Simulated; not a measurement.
# SrMg, r2SCAN: a self-consistent calculation at fixed positions

Program: an electronic-structure code (development build), plane waves with its own PAW datasets. The cell is a known structure type with other elements put in, then strained and with its atoms displaced. It was generated, and needn't be a real material.

## Input

Lengths are in Å, energies in eV and positions fractional. Keys for the starting density, mixing and convergence are left out.

```yaml
crystal:
  lattice:
    - [3.527116, 0.001481, 0.040442]
    - [0.001481, 3.588001, 0.008479]
    - [0.040442, 0.008479, 3.627932]
  atoms:
    - { symbol: Sr, position: [0.490178, 0.480712, 0.507996] }
    - { symbol: Mg, position: [0.005316, 0.974983, 0.032188] }
kpoints:
  mp_grid: { grid: [5, 5, 5], shift: [0.5, 0.0, 0.0] }
magnetization:
  spin_polarized: false
scf:
  occupations: { method: fermi_dirac }
  lower_state_search: "off"
hamiltonian:
  pseudopotentials: { kind: paw }
  xc: r2scan
basis:
  ecutwfc: 500
```

## Result

- Free energy: -5480.2258 eV per cell, -2740.1129 eV per atom (its zero depends on the PAW datasets)
- Energy extrapolated to zero smearing: -5480.2041 eV per cell
- Valence electrons: 20
- k-points at the start of the run: 63
- Spin: not polarised

Electrons near each atom are the smooth valence density's integral over a sphere (radii in Å: Sr 1.40, Mg 1.40). The spheres may overlap, only waves up to 11 Å⁻¹ are summed, and the values aren't ionic charges.

| Atom | Electrons |
|---|---|
| Sr 1 | 8.28 |
| Mg 2 | 9.14 |

Long-wave Fourier components of the smooth valence density, as its integral over the cell times exp(-iG·r), in electrons:

| h k l | d, Å | Re | Im |
|---|---|---|---|
| 0 0 1 | 3.627 | 1.94 | -1.26 |
| 0 1 0 | 3.588 | 2.06 | 0.53 |
| 1 0 0 | 3.526 | 2.16 | -0.59 |
| 1 0 1 | 2.558 | 10.1 | -1.49 |
| 0 1 1 | 2.557 | 10.3 | -0.03 |
| 0 1 -1 | 2.545 | 9.76 | 2.93 |
| 1 1 0 | 2.516 | 10.0 | 1.46 |
| 1 -1 0 | 2.514 | 10.0 | -1.45 |
| 1 0 -1 | 2.500 | 9.96 | 1.49 |
| 1 1 1 | 2.086 | 3.21 | -0.81 |
| 1 -1 1 | 2.079 | 2.79 | -1.95 |
| 1 -1 -1 | 2.054 | 3.25 | 0.09 |
| 1 1 -1 | 2.049 | 3.03 | 1.27 |
| 0 0 2 | 1.814 | 6.70 | -2.31 |

This state isn't known to be the ground state.
